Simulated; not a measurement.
# Li2GaTeO6, a composed functional: a self-consistent calculation at fixed positions

Program: an electronic-structure code (development build), plane waves with its own PAW datasets. The cell is a known structure type with other elements put in, then strained and with its atoms displaced. It was generated, and needn't be a real material.

## Input

Lengths are in Å, energies in eV and positions fractional. Keys for the starting density, mixing and convergence are left out.

```yaml
crystal:
  lattice:
    - [2.464493, 4.213242, 0.0469]
    - [-2.412711, 4.183346, 0.032905]
    - [-0.003875, -2.754795, 4.586944]
  atoms:
    - { symbol: Li, position: [0.295972, 0.328875, 0.910212] }
    - { symbol: Li, position: [0.031766, 0.009503, 0.08805] }
    - { symbol: Ga, position: [0.497063, 0.496349, 0.501091] }
    - { symbol: Te, position: [0.823509, 0.820178, 0.483112] }
    - { symbol: O, position: [0.847428, 0.62281, 0.681588] }
    - { symbol: O, position: [0.230541, 0.87077, 0.722773] }
    - { symbol: O, position: [0.60872, 0.237114, 0.711983] }
    - { symbol: O, position: [0.093671, 0.434465, 0.276731] }
    - { symbol: O, position: [0.703227, 0.078572, 0.270309] }
    - { symbol: O, position: [0.449764, 0.710691, 0.248082] }
kpoints:
  mp_grid: { grid: [5, 5, 4], shift: [0.5, 0.5, 0.0] }
magnetization:
  spin_polarized: false
scf:
  occupations: { method: fermi_dirac }
  lower_state_search: "off"
hamiltonian:
  pseudopotentials: { kind: paw }
  xc:
    exchange: { pbe: { weight: 1.0, kappa: 1.078, mu: 0.1832 } }
    correlation: pbesol
basis:
  ecutwfc: 420
```

## Result

- Free energy: -14538.6821 eV per cell, -1453.8682 eV per atom (its zero depends on the PAW datasets)
- Energy extrapolated to zero smearing: -14538.5763 eV per cell
- Valence electrons: 71
- k-points at the start of the run: 51
- Spin: not polarised

Electrons near each atom are the smooth valence density's integral over a sphere (radii in Å: Li 1.40, Ga 1.40, Te 1.40, O 0.95). The spheres may overlap, only waves up to 11 Å⁻¹ are summed, and the values aren't ionic charges.

| Atom | Electrons |
|---|---|
| Li 1 | 3.18 |
| Li 2 | 3.49 |
| Ga 3 | 14.35 |
| Te 4 | 16.86 |
| O 5 | 6.09 |
| O 6 | 5.79 |
| O 7 | 5.87 |
| O 8 | 5.83 |
| O 9 | 5.91 |
| O 10 | 5.82 |

Long-wave Fourier components of the smooth valence density, as its integral over the cell times exp(-iG·r), in electrons:

| h k l | d, Å | Re | Im |
|---|---|---|---|
| 0 0 1 | 4.613 | -24.7 | -1.79 |
| 1 0 0 | 4.070 | -6.26 | 10.2 |
| 0 1 0 | 4.020 | -5.48 | 10.5 |
| 1 1 -1 | 3.996 | -2.46 | -11.7 |
| 1 1 0 | 3.619 | 4.48 | 11.3 |
| 1 0 -1 | 3.592 | 5.00 | -12.4 |
| 0 1 -1 | 3.580 | 6.70 | -10.7 |
| 1 0 1 | 2.700 | 5.28 | -10.9 |
| 0 1 1 | 2.675 | 6.96 | -9.09 |
| 1 1 -2 | 2.645 | 6.01 | 9.71 |
| 2 1 -1 | 2.440 | 9.39 | 0.65 |
| 1 -1 0 | 2.438 | 9.34 | 0.13 |
| 1 2 -1 | 2.414 | 5.27 | 1.02 |
| 1 1 1 | 2.331 | -1.21 | -4.56 |

This state isn't known to be the ground state.
